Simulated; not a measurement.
# W5P5, a composed functional: a self-consistent calculation at fixed positions

Program: an electronic-structure code (development build), plane waves with its own PAW datasets. The cell is a slab in vacuum. It was generated, and needn't be a real material.

## Input

Lengths are in Å, energies in eV and positions fractional. Keys for the starting density, mixing and convergence are left out.

```yaml
crystal:
  lattice:
    - [3.273712, 0.0, 0.0]
    - [0.0599, 3.327434, 0.0]
    - [0.0, 0.0, 29.62980721]
  atoms:
    - { symbol: W, position: [0.03017, 0.312801, 0.31972399] }
    - { symbol: W, position: [0.007346, 0.81307, 0.42012657] }
    - { symbol: W, position: [0.994023, 0.315607, 0.51986159] }
    - { symbol: W, position: [0.983855, 0.799123, 0.61276318] }
    - { symbol: W, position: [0.009573, 0.300321, 0.71312672] }
    - { symbol: P, position: [0.496881, 0.825916, 0.28687328] }
    - { symbol: P, position: [0.494174, 0.292349, 0.38194857] }
    - { symbol: P, position: [0.491665, 0.823322, 0.48755274] }
    - { symbol: P, position: [0.507762, 0.321556, 0.58154353] }
    - { symbol: P, position: [0.503682, 0.777392, 0.67856844] }
kpoints:
  mp_grid: { grid: [6, 5, 1], shift: [0.5, 0.5, 0.0] }
magnetization:
  spin_polarized: false
scf:
  occupations: { method: fermi_dirac }
  lower_state_search: "off"
hamiltonian:
  pseudopotentials: { kind: paw }
  xc: { exchange: r2scan, correlation: pbe }
efield:
  axis: 3
  dipole_correction: true
  amplitude: -0.045
basis:
  ecutwfc: 500
```

## Result

- Free energy: -55771.1777 eV per cell, -5577.1178 eV per atom (its zero depends on the PAW datasets)
- Energy extrapolated to zero smearing: -55771.0497 eV per cell
- Valence electrons: 95
- k-points at the start of the run: 15
- Spin: not polarised

Electrons near each atom are the smooth valence density's integral over a sphere (radii in Å: W 1.40, P 1.39). The spheres may overlap, only waves up to 11 Å⁻¹ are summed, and the values aren't ionic charges.

| Atom | Electrons |
|---|---|
| W 1 | 12.48 |
| W 2 | 12.31 |
| W 3 | 12.56 |
| W 4 | 12.49 |
| W 5 | 12.18 |
| P 6 | 4.75 |
| P 7 | 5.05 |
| P 8 | 5.06 |
| P 9 | 5.26 |
| P 10 | 5.02 |

Long-wave Fourier components of the smooth valence density, as its integral over the cell times exp(-iG·r), in electrons:

| h k l | d, Å | Re | Im |
|---|---|---|---|
| 0 0 1 | 29.630 | -61.7 | 3.37 |
| 0 0 2 | 14.815 | 2.05 | -1.15 |
| 0 0 3 | 9.877 | 20.4 | -1.51 |
| 0 0 4 | 7.407 | -1.48 | -1.66 |
| 0 0 5 | 5.926 | -13.1 | 5.53 |
| 0 0 6 | 4.938 | 1.17 | -1.81 |
| 0 0 7 | 4.233 | 12.8 | -5.01 |
| 0 0 8 | 3.704 | -4.65 | 1.85 |
| 0 1 0 | 3.327 | -2.46 | -5.36 |
| 0 1 1 | 3.307 | 0.21 | -0.86 |
| 0 1 -1 | 3.307 | 0.64 | 0.64 |
| 0 0 9 | 3.292 | -14.6 | 12.8 |
| 1 0 0 | 3.273 | 29.3 | -1.36 |
| 1 0 1 | 3.253 | -21.3 | 3.83 |

This state isn't known to be the ground state.
